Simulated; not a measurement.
# BSb, r2SCAN: a self-consistent calculation at fixed positions

Program: an electronic-structure code (development build), plane waves with its own PAW datasets. The cell is a known structure type with other elements put in, at an estimated volume. It was generated, and needn't be a real material.

## Input

Lengths are in Å, energies in eV and positions fractional. Keys for the starting density, mixing and convergence are left out.

```yaml
crystal:
  lattice:
    - [0.0, 2.572418, 2.572418]
    - [2.572418, 0.0, 2.572418]
    - [2.572418, 2.572418, 0.0]
  atoms:
    - { symbol: B, position: [0.0, 0.0, 0.0] }
    - { symbol: Sb, position: [0.25, 0.25, 0.25] }
kpoints:
  mp_grid: { grid: [6, 6, 6], shift: [0.0, 0.0, 0.0] }
magnetization:
  spin_polarized: false
scf:
  occupations: { method: fermi_dirac }
  lower_state_search: "off"
hamiltonian:
  pseudopotentials: { kind: paw }
  xc: r2scan
basis:
  ecutwfc: 500
```

## Result

- Free energy: -6655.0062 eV per cell, -3327.5031 eV per atom (its zero depends on the PAW datasets)
- Energy extrapolated to zero smearing: -6655.0059 eV per cell
- Valence electrons: 18
- k-points at the start of the run: 16
- Spin: not polarised

Electrons near each atom are the smooth valence density's integral over a sphere (radii in Å: B 1.15, Sb 1.40). The spheres may overlap, only waves up to 11 Å⁻¹ are summed, and the values aren't ionic charges.

| Atom | Electrons |
|---|---|
| B 1 | 2.98 |
| Sb 2 | 13.46 |

Long-wave Fourier components of the smooth valence density, as the integral over the cell of the density times exp(-iG·r), in electrons:

| h k l | d, Å | Re | Im |
|---|---|---|---|
| 0 0 1 | 2.970 | 1.47 | -8.81 |
| 0 1 0 | 2.970 | 1.47 | -8.81 |
| 1 0 0 | 2.970 | 1.47 | -8.81 |
| 1 1 1 | 2.970 | 1.47 | 8.81 |
| 0 1 1 | 2.572 | -6.69 | 0.00 |
| 1 0 1 | 2.572 | -6.69 | 0.00 |
| 1 1 0 | 2.572 | -6.69 | 0.00 |
| 0 1 -1 | 1.819 | 5.46 | 0.00 |
| 1 0 -1 | 1.819 | 5.46 | 0.00 |
| 1 1 2 | 1.819 | 5.46 | 0.00 |
| 1 2 1 | 1.819 | 5.46 | 0.00 |
| 1 -1 0 | 1.819 | 5.46 | 0.00 |
| 2 1 1 | 1.819 | 5.46 | 0.00 |
| 1 1 -1 | 1.551 | 0.01 | -4.10 |

This state isn't known to be the ground state.
